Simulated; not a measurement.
# Nb6Mn6Ge5, PBE: a self-consistent calculation at fixed positions

Program: an electronic-structure code (development build), plane waves with its own PAW datasets. The cell is a crystal's, with a point defect. It was generated, and needn't be a real material.

## Input

Lengths are in Å, energies in eV and positions fractional. Keys for the starting density, mixing and convergence are left out.

```yaml
crystal:
  lattice:
    - [6.532838, 0.191236, 0.005407]
    - [-3.097802, 5.747098, 3.771595]
    - [0.006004, 0.145904, 7.321009]
  atoms:
    - { symbol: Nb, position: [0.56744, 0.94231, 0.287085], spin: -1.0 }
    - { symbol: Nb, position: [0.565175, 0.943625, 0.792309], spin: -1.0 }
    - { symbol: Nb, position: [0.452679, 0.441701, 0.056998], spin: 1.0 }
    - { symbol: Nb, position: [0.444288, 0.431067, 0.550635], spin: 1.0 }
    - { symbol: Nb, position: [0.939622, 0.584729, 0.479127], spin: 1.0 }
    - { symbol: Nb, position: [0.029072, 0.571875, 0.965799], spin: -1.0 }
    - { symbol: Mn, position: [0.238763, 0.956492, 0.991577], spin: -4.5 }
    - { symbol: Mn, position: [0.279914, 0.000905, 0.517402], spin: -4.5 }
    - { symbol: Mn, position: [0.75167, 0.738844, 0.148111], spin: 4.5 }
    - { symbol: Mn, position: [0.773811, 0.722238, 0.650051], spin: 4.5 }
    - { symbol: Mn, position: [0.00593, 0.244076, 0.380571], spin: -4.5 }
    - { symbol: Mn, position: [0.965092, 0.276425, 0.845406], spin: -4.5 }
    - { symbol: Ge, position: [0.317128, 0.638765, 0.65044], spin: 0.0 }
    - { symbol: Ge, position: [0.61064, 0.262488, 0.380653], spin: 0.0 }
    - { symbol: Ge, position: [0.648371, 0.341402, 0.816293], spin: 0.0 }
    - { symbol: Ge, position: [0.987549, 0.969046, 0.284948], spin: 0.0 }
    - { symbol: Ge, position: [0.992997, 0.022957, 0.762853], spin: 0.0 }
kpoints:
  mp_grid: { grid: [3, 3, 3], shift: [0.0, 0.5, 0.0] }
magnetization:
  spin_polarized: true
scf:
  occupations: { method: fermi_dirac }
hamiltonian:
  pseudopotentials: { kind: paw }
  xc: pbe
basis:
  ecutwfc: 420
```

## Result

- Free energy: -72177.8118 eV per cell, -4245.7536 eV per atom (its zero depends on the PAW datasets)
- Energy extrapolated to zero smearing: -72177.5520 eV per cell
- Valence electrons: 238
- k-points at the start of the run: 14
- Spin: collinear

Electrons near each atom are the smooth valence density's integral over a sphere (radii in Å: Nb 1.40, Mn 1.40, Ge 1.40). The spheres may overlap, only waves up to 11 Å⁻¹ are summed, and the values aren't ionic charges. The spin moments are the program's own, from other spheres that don't overlap.

| Atom | Electrons | Spin moment, μB |
|---|---|---|
| Nb 1 | 11.32 | 0.07 |
| Nb 2 | 11.33 | 0.18 |
| Nb 3 | 11.25 | -0.12 |
| Nb 4 | 11.57 | 0.03 |
| Nb 5 | 11.69 | 0.01 |
| Nb 6 | 11.22 | 0.38 |
| Mn 7 | 14.44 | -2.69 |
| Mn 8 | 14.99 | -1.66 |
| Mn 9 | 14.70 | 1.66 |
| Mn 10 | 14.98 | 1.59 |
| Mn 11 | 14.43 | -2.81 |
| Mn 12 | 14.81 | -2.10 |
| Ge 13 | 13.64 | 0.02 |
| Ge 14 | 13.73 | 0.01 |
| Ge 15 | 13.89 | 0.01 |
| Ge 16 | 13.53 | 0.02 |
| Ge 17 | 13.50 | 0.03 |

Long-wave Fourier components of the smooth valence density, as its integral over the cell times exp(-iG·r), in electrons:

| h k l | d, Å | Re | Im |
|---|---|---|---|
| 0 1 1 | 6.290 | -1.26 | -8.56 |
| 0 0 1 | 6.068 | -15.3 | 18.0 |
| 1 0 0 | 5.824 | 10.4 | 14.6 |
| 0 1 0 | 5.759 | 11.6 | 0.20 |
| 1 -1 0 | 5.541 | 13.7 | -13.5 |
| 1 -1 -1 | 4.870 | 3.24 | 12.0 |
| 1 0 1 | 4.870 | 11.2 | 1.82 |
| 1 1 1 | 3.853 | 8.40 | 10.6 |
| 1 0 -1 | 3.750 | -0.86 | 1.53 |
| 1 -2 -1 | 3.688 | 0.23 | -9.21 |
| 0 1 2 | 3.658 | 30.3 | 18.9 |
| 1 -1 1 | 3.597 | -6.45 | -8.14 |
| 0 2 1 | 3.457 | 13.4 | 21.2 |
| 1 1 0 | 3.396 | 10.1 | -15.5 |

This state isn't known to be the ground state.
